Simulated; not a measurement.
# K2Br2P8, PBE: a self-consistent calculation at fixed positions

Program: an electronic-structure code (development build), plane waves with its own PAW datasets. The cell is disordered. It was generated, and needn't be a real material.

## Input

Lengths are in Å, energies in eV and positions fractional. Keys for the starting density, mixing and convergence are left out.

```yaml
crystal:
  lattice:
    - [6.010056, 0.04385, 0.428163]
    - [-1.38331, 8.71679, -0.4493]
    - [-0.246734, 0.322412, 5.451335]
  atoms:
    - { symbol: K, position: [0.002084, 0.936245, 0.220927] }
    - { symbol: K, position: [0.727678, 0.49558, 0.931726] }
    - { symbol: Br, position: [0.549273, 0.762251, 0.570203] }
    - { symbol: Br, position: [0.470456, 0.280799, 0.497057] }
    - { symbol: P, position: [0.517497, 0.142364, 0.050319] }
    - { symbol: P, position: [0.96702, 0.271102, 0.492024] }
    - { symbol: P, position: [0.990286, 0.588208, 0.415967] }
    - { symbol: P, position: [0.332688, 0.997617, 0.680321] }
    - { symbol: P, position: [0.346002, 0.687367, 0.148824] }
    - { symbol: P, position: [0.228725, 0.331961, 0.10776] }
    - { symbol: P, position: [0.244121, 0.533977, 0.756539] }
    - { symbol: P, position: [0.766022, 0.029428, 0.726419] }
kpoints:
  mp_grid: { grid: [3, 2, 4], shift: [0.0, 0.0, 0.5] }
magnetization:
  spin_polarized: false
scf:
  occupations: { method: fermi_dirac }
  lower_state_search: "off"
hamiltonian:
  pseudopotentials: { kind: paw }
  xc: pbe
basis:
  ecutwfc: 420
```

## Result

- Free energy: -14681.9151 eV per cell, -1223.4929 eV per atom (its zero depends on the PAW datasets)
- Energy extrapolated to zero smearing: -14681.7949 eV per cell
- Valence electrons: 72
- k-points at the start of the run: 12
- Spin: not polarised

Electrons near each atom are the smooth valence density's integral over a sphere (radii in Å: K 1.40, Br 1.40, P 1.39). The spheres may overlap, only waves up to 11 Å⁻¹ are summed, and the values aren't ionic charges.

| Atom | Electrons |
|---|---|
| K 1 | 7.86 |
| K 2 | 7.89 |
| Br 3 | 6.07 |
| Br 4 | 6.03 |
| P 5 | 4.14 |
| P 6 | 4.07 |
| P 7 | 4.15 |
| P 8 | 4.07 |
| P 9 | 4.10 |
| P 10 | 4.12 |
| P 11 | 4.21 |
| P 12 | 4.18 |

Long-wave Fourier components of the smooth valence density, as its integral over the cell times exp(-iG·r), in electrons:

| h k l | d, Å | Re | Im |
|---|---|---|---|
| 0 1 0 | 8.732 | -2.38 | -2.03 |
| 1 0 0 | 5.952 | -3.63 | -0.90 |
| 0 0 1 | 5.464 | -2.43 | 0.18 |
| 1 -1 0 | 5.311 | 1.66 | -1.83 |
| 0 1 1 | 4.671 | -2.59 | -3.48 |
| 1 1 0 | 4.602 | 1.45 | 1.27 |
| 0 1 -1 | 4.593 | -4.59 | 2.84 |
| 0 2 0 | 4.366 | 5.16 | 0.73 |
| 1 0 1 | 4.084 | -4.23 | -7.01 |
| 1 0 -1 | 3.969 | 4.60 | 10.2 |
| 1 -1 1 | 3.836 | -1.66 | -10.6 |
| 1 -2 0 | 3.810 | 9.07 | 1.31 |
| 1 -1 -1 | 3.781 | 4.66 | -0.21 |
| 1 1 1 | 3.577 | 8.14 | -5.61 |

This state isn't known to be the ground state.
